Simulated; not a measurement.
# Zn2Cr4S7Se, a composed functional: a self-consistent calculation at fixed positions

Program: an electronic-structure code (development build), plane waves with its own PAW datasets. The cell is a crystal's, with a point defect. It was generated, and needn't be a real material.

## Input

Lengths are in Å, energies in eV and positions fractional. Keys for the starting density, mixing and convergence are left out.

```yaml
crystal:
  lattice:
    - [0.023702, 5.109573, 5.108136]
    - [5.041676, 0.037173, 5.094665]
    - [5.119687, 5.174113, -0.040837]
  atoms:
    - { symbol: Zn, position: [0.988695, 0.003014, 0.035448] }
    - { symbol: Zn, position: [0.20476, 0.262461, 0.255082] }
    - { symbol: Cr, position: [0.601806, 0.68211, 0.619422] }
    - { symbol: Cr, position: [0.134954, 0.607477, 0.67164] }
    - { symbol: Cr, position: [0.6257, 0.604869, 0.112452] }
    - { symbol: Cr, position: [0.623307, 0.136091, 0.59886] }
    - { symbol: S, position: [0.396191, 0.363413, 0.391136] }
    - { symbol: S, position: [0.405879, 0.842467, 0.839797] }
    - { symbol: Se, position: [0.378721, 0.414902, 0.832249] }
    - { symbol: S, position: [0.870459, 0.424468, 0.852328] }
    - { symbol: S, position: [0.890861, 0.354859, 0.397798] }
    - { symbol: S, position: [0.890508, 0.854822, 0.858106] }
    - { symbol: S, position: [0.402529, 0.835688, 0.384355] }
    - { symbol: S, position: [0.860152, 0.837703, 0.436809] }
kpoints:
  mp_grid: { grid: [3, 3, 3], shift: [0.0, 0.5, 0.5] }
magnetization:
  spin_polarized: false
scf:
  occupations: { method: fermi_dirac, width: 0.0813 }
  lower_state_search: "off"
hamiltonian:
  pseudopotentials: { kind: paw }
  xc: { exchange: r2scan, correlation: pbesol }
basis:
  ecutwfc: 500
```

## Result

- Free energy: -32053.5410 eV per cell, -2289.5386 eV per atom (its zero depends on the PAW datasets)
- Energy extrapolated to zero smearing: -32053.4041 eV per cell
- Valence electrons: 138
- k-points at the start of the run: 14
- Spin: not polarised

Electrons near each atom are the smooth valence density's integral over a sphere (radii in Å: Zn 1.40, Cr 1.40, S 1.32, Se 1.40). The spheres may overlap, only waves up to 11 Å⁻¹ are summed, and the values aren't ionic charges.

| Atom | Electrons |
|---|---|
| Zn 1 | 11.07 |
| Zn 2 | 11.80 |
| Cr 3 | 14.07 |
| Cr 4 | 13.79 |
| Cr 5 | 13.13 |
| Cr 6 | 13.26 |
| S 7 | 5.44 |
| S 8 | 5.71 |
| Se 9 | 15.45 |
| S 10 | 5.49 |
| S 11 | 5.73 |
| S 12 | 5.40 |
| S 13 | 5.41 |
| S 14 | 5.55 |

Long-wave Fourier components of the smooth valence density, as its integral over the cell times exp(-iG·r), in electrons:

| h k l | d, Å | Re | Im |
|---|---|---|---|
| 0 0 1 | 5.965 | -5.75 | 18.6 |
| 1 1 1 | 5.902 | -13.7 | -4.11 |
| 1 0 0 | 5.865 | -13.8 | 1.18 |
| 0 1 0 | 5.844 | -18.6 | 5.50 |
| 1 0 1 | 5.122 | 10.0 | -13.3 |
| 1 1 0 | 5.122 | 0.89 | 7.41 |
| 0 1 1 | 5.068 | -12.8 | -10.4 |
| 1 1 2 | 3.639 | 7.99 | -7.31 |
| 0 1 -1 | 3.631 | 10.6 | 9.49 |
| 1 0 -1 | 3.622 | 9.89 | 5.15 |
| 2 1 1 | 3.612 | 26.3 | 10.3 |
| 1 2 1 | 3.583 | 27.4 | 5.09 |
| 1 -1 0 | 3.567 | 25.3 | 11.9 |
| 1 0 2 | 3.110 | 21.1 | 27.4 |

This state isn't known to be the ground state.
